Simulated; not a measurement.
# CBO4, PBE: a self-consistent calculation at fixed positions

Program: an electronic-structure code (development build), plane waves with its own PAW datasets. The cell is a known structure type with other elements put in, then strained and with its atoms displaced. It was generated, and needn't be a real material.

## Input

Lengths are in Å, energies in eV and positions fractional. Keys for the starting density, mixing and convergence are left out.

```yaml
crystal:
  lattice:
    - [-0.03743, 4.057927, 0.050867]
    - [4.129327, -0.03743, -0.015321]
    - [2.057691, 1.971265, -3.008168]
  atoms:
    - { symbol: C, position: [0.011069, 0.006188, 0.998172] }
    - { symbol: B, position: [0.748165, 0.248534, 0.506641] }
    - { symbol: O, position: [0.387246, 0.253464, 0.731846] }
    - { symbol: O, position: [0.726267, 0.127458, 0.25648] }
    - { symbol: O, position: [0.873543, 0.986402, 0.746273] }
    - { symbol: O, position: [0.022427, 0.600344, 0.261758] }
kpoints:
  mp_grid: { grid: [5, 5, 6], shift: [0.0, 0.5, 0.5] }
magnetization:
  spin_polarized: false
scf:
  occupations: { method: fermi_dirac }
  lower_state_search: "off"
hamiltonian:
  pseudopotentials: { kind: paw }
  xc: pbe
basis:
  ecutwfc: 420
```

## Result

- Free energy: -2672.6918 eV per cell, -445.4486 eV per atom (its zero depends on the PAW datasets)
- Energy extrapolated to zero smearing: -2672.6092 eV per cell
- Valence electrons: 31
- k-points at the start of the run: 75
- Spin: not polarised

Electrons near each atom are the smooth valence density's integral over a sphere (radii in Å: C 1.06, B 1.15, O 0.95). The spheres may overlap, only waves up to 11 Å⁻¹ are summed, and the values aren't ionic charges.

| Atom | Electrons |
|---|---|
| C 1 | 5.05 |
| B 2 | 6.77 |
| O 3 | 6.09 |
| O 4 | 5.91 |
| O 5 | 5.98 |
| O 6 | 5.92 |

Long-wave Fourier components of the smooth valence density, as its integral over the cell times exp(-iG·r), in electrons:

| h k l | d, Å | Re | Im |
|---|---|---|---|
| 0 1 1 | 3.422 | 5.97 | 6.94 |
| 1 0 0 | 3.409 | 5.83 | 5.54 |
| 0 1 0 | 3.399 | 6.23 | -6.41 |
| 1 0 1 | 3.330 | 5.74 | -5.53 |
| 0 0 1 | 3.025 | -0.38 | 0.08 |
| 1 -1 0 | 2.920 | -0.46 | 0.01 |
| 1 1 1 | 2.868 | 0.82 | -0.47 |
| 1 -1 -1 | 2.126 | 1.11 | -10.0 |
| 1 1 0 | 2.095 | 1.40 | 9.73 |
| 1 -1 1 | 2.077 | 2.38 | 10.2 |
| 1 1 2 | 2.068 | 2.15 | -9.54 |
| 0 2 1 | 2.064 | -4.90 | -0.69 |
| 2 0 1 | 2.028 | -6.43 | -0.07 |
| 1 0 -1 | 1.824 | -1.23 | 2.01 |

This state isn't known to be the ground state.
